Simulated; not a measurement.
# F12Rh4, PBE: a self-consistent calculation at fixed positions

Program: an electronic-structure code (development build), plane waves with its own PAW datasets. The cell is strained, with displaced atoms. It was generated, and needn't be a real material.

## Input

Lengths are in Å, energies in eV and positions fractional. Keys for the starting density, mixing and convergence are left out.

```yaml
crystal:
  lattice:
    - [2.078001, -4.221521, -0.117428]
    - [5.300636, 2.72986, -3.901157]
    - [3.151909, 1.795932, 4.131922]
  atoms:
    - { symbol: F, position: [0.655157, 0.269324, 0.50388] }
    - { symbol: F, position: [0.160788, 0.762302, 0.983659] }
    - { symbol: F, position: [0.680751, 0.58761, 0.160944] }
    - { symbol: F, position: [0.134284, 0.066364, 0.647522] }
    - { symbol: F, position: [0.701156, 0.934159, 0.843457] }
    - { symbol: F, position: [0.179468, 0.425724, 0.343733] }
    - { symbol: F, position: [0.839679, 0.249601, 0.961235] }
    - { symbol: F, position: [0.348873, 0.764374, 0.512374] }
    - { symbol: F, position: [0.838744, 0.916485, 0.342684] }
    - { symbol: F, position: [0.343667, 0.415644, 0.808843] }
    - { symbol: F, position: [0.847451, 0.563885, 0.686285] }
    - { symbol: F, position: [0.342194, 0.106315, 0.179744] }
    - { symbol: Rh, position: [0.969428, 0.010287, 0.00456] }
    - { symbol: Rh, position: [0.494537, 0.491408, 0.494456] }
    - { symbol: Rh, position: [0.024282, 0.494343, 5.4e-05] }
    - { symbol: Rh, position: [0.496178, 0.00737, 0.49866] }
kpoints:
  mp_grid: { grid: [4, 3, 4], shift: [0.0, 0.5, 0.5] }
magnetization:
  spin_polarized: false
scf:
  occupations: { method: fermi_dirac }
  lower_state_search: "off"
hamiltonian:
  pseudopotentials: { kind: paw }
  xc: pbe
basis:
  ecutwfc: 420
```

## Result

- Free energy: -35298.4083 eV per cell, -2206.1505 eV per atom (its zero depends on the PAW datasets)
- Energy extrapolated to zero smearing: -35298.3892 eV per cell
- Valence electrons: 152
- k-points at the start of the run: 24
- Spin: not polarised

Electrons near each atom are the smooth valence density's integral over a sphere (radii in Å: F 0.96, Rh 1.40). The spheres may overlap, only waves up to 11 Å⁻¹ are summed, and the values aren't ionic charges.

| Atom | Electrons |
|---|---|
| F 1 | 6.85 |
| F 2 | 6.71 |
| F 3 | 6.66 |
| F 4 | 6.68 |
| F 5 | 6.98 |
| F 6 | 6.86 |
| F 7 | 6.83 |
| F 8 | 6.76 |
| F 9 | 6.68 |
| F 10 | 6.74 |
| F 11 | 6.77 |
| F 12 | 6.73 |
| Rh 13 | 17.59 |
| Rh 14 | 17.40 |
| Rh 15 | 16.66 |
| Rh 16 | 16.74 |

Long-wave Fourier components of the smooth valence density, as the integral over the cell of the density times exp(-iG·r), in electrons:

| h k l | d, Å | Re | Im |
|---|---|---|---|
| 0 1 0 | 7.055 | -0.02 | -4.07 |
| 0 0 1 | 5.435 | -1.64 | 2.30 |
| 1 0 0 | 4.699 | 1.47 | 1.06 |
| 0 1 1 | 4.631 | 0.69 | 0.11 |
| 0 1 -1 | 4.040 | -0.65 | 1.59 |
| 1 1 0 | 3.923 | 2.42 | 6.19 |
| 1 -1 0 | 3.898 | 1.48 | 2.77 |
| 1 0 -1 | 3.663 | 50.4 | 0.98 |
| 0 2 0 | 3.527 | 48.8 | 2.50 |
| 1 0 1 | 3.455 | 45.6 | 6.80 |
| 1 -1 -1 | 3.376 | 0.47 | 8.61 |
| 1 1 1 | 3.225 | -0.74 | 6.89 |
| 0 2 1 | 3.169 | -4.65 | -3.74 |
| 1 1 -1 | 3.138 | -1.23 | -2.32 |

This state isn't known to be the ground state.
